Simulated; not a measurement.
# Ge4Gd2Pd2, PBE: a self-consistent calculation at fixed positions

Program: an electronic-structure code (development build), plane waves with its own PAW datasets. The cell is a known structure type with other elements put in, then strained and with its atoms displaced. It was generated, and needn't be a real material.

## Input

Lengths are in Å, energies in eV and positions fractional. Keys for the starting density, mixing and convergence are left out.

```yaml
crystal:
  lattice:
    - [4.388251, -0.009882, -0.129559]
    - [2.206507, -5.439234, -0.018747]
    - [0.216245, 0.061322, -7.001824]
  atoms:
    - { symbol: Ge, position: [0.160168, 0.74941, 0.956483] }
    - { symbol: Ge, position: [0.78067, 0.324478, 0.432088] }
    - { symbol: Ge, position: [0.862235, 0.293876, 0.046213] }
    - { symbol: Ge, position: [0.154727, 0.741057, 0.560273] }
    - { symbol: Gd, position: [0.437214, 0.150293, 0.799208] }
    - { symbol: Gd, position: [0.583315, 0.870527, 0.202153] }
    - { symbol: Pd, position: [0.745074, 0.630179, 0.734588] }
    - { symbol: Pd, position: [0.258615, 0.448631, 0.244943] }
kpoints:
  mp_grid: { grid: [5, 4, 3], shift: [0.0, 0.0, 0.5] }
magnetization:
  spin_polarized: false
scf:
  occupations: { method: fermi_dirac }
  lower_state_search: "off"
hamiltonian:
  pseudopotentials: { kind: paw }
  xc: pbe
basis:
  ecutwfc: 420
```

## Result

- Free energy: -49780.7043 eV per cell, -6222.5880 eV per atom (its zero depends on the PAW datasets)
- Energy extrapolated to zero smearing: -49779.8336 eV per cell
- Valence electrons: 128
- k-points at the start of the run: 31
- Spin: not polarised

Electrons near each atom are the smooth valence density's integral over a sphere (radii in Å: Ge 1.40, Gd 1.40, Pd 1.40). The spheres may overlap, only waves up to 11 Å⁻¹ are summed, and the values aren't ionic charges.

| Atom | Electrons |
|---|---|
| Ge 1 | 12.97 |
| Ge 2 | 12.80 |
| Ge 3 | 12.93 |
| Ge 4 | 12.87 |
| Gd 5 | 15.88 |
| Gd 6 | 15.87 |
| Pd 7 | 17.34 |
| Pd 8 | 17.42 |

Long-wave Fourier components of the smooth valence density, as its integral over the cell times exp(-iG·r), in electrons:

| h k l | d, Å | Re | Im |
|---|---|---|---|
| 0 0 1 | 6.992 | 9.60 | -0.89 |
| 0 1 0 | 5.434 | -16.2 | 7.00 |
| 0 1 -1 | 4.327 | 18.0 | -7.79 |
| 0 1 1 | 4.255 | -2.16 | 2.89 |
| 1 1 0 | 4.072 | -3.93 | 3.38 |
| 1 0 0 | 4.057 | -2.73 | 2.33 |
| 1 0 1 | 3.608 | -5.79 | -2.95 |
| 1 1 1 | 3.597 | -3.37 | -5.05 |
| 0 0 2 | 3.496 | -12.8 | -2.77 |
| 1 1 -1 | 3.445 | -10.3 | 3.31 |
| 1 0 -1 | 3.417 | 2.04 | -4.06 |
| 0 1 -2 | 2.963 | -11.2 | -2.44 |
| 0 1 2 | 2.917 | 15.8 | -1.95 |
| 1 2 0 | 2.799 | -16.3 | -0.55 |

This state isn't known to be the ground state.
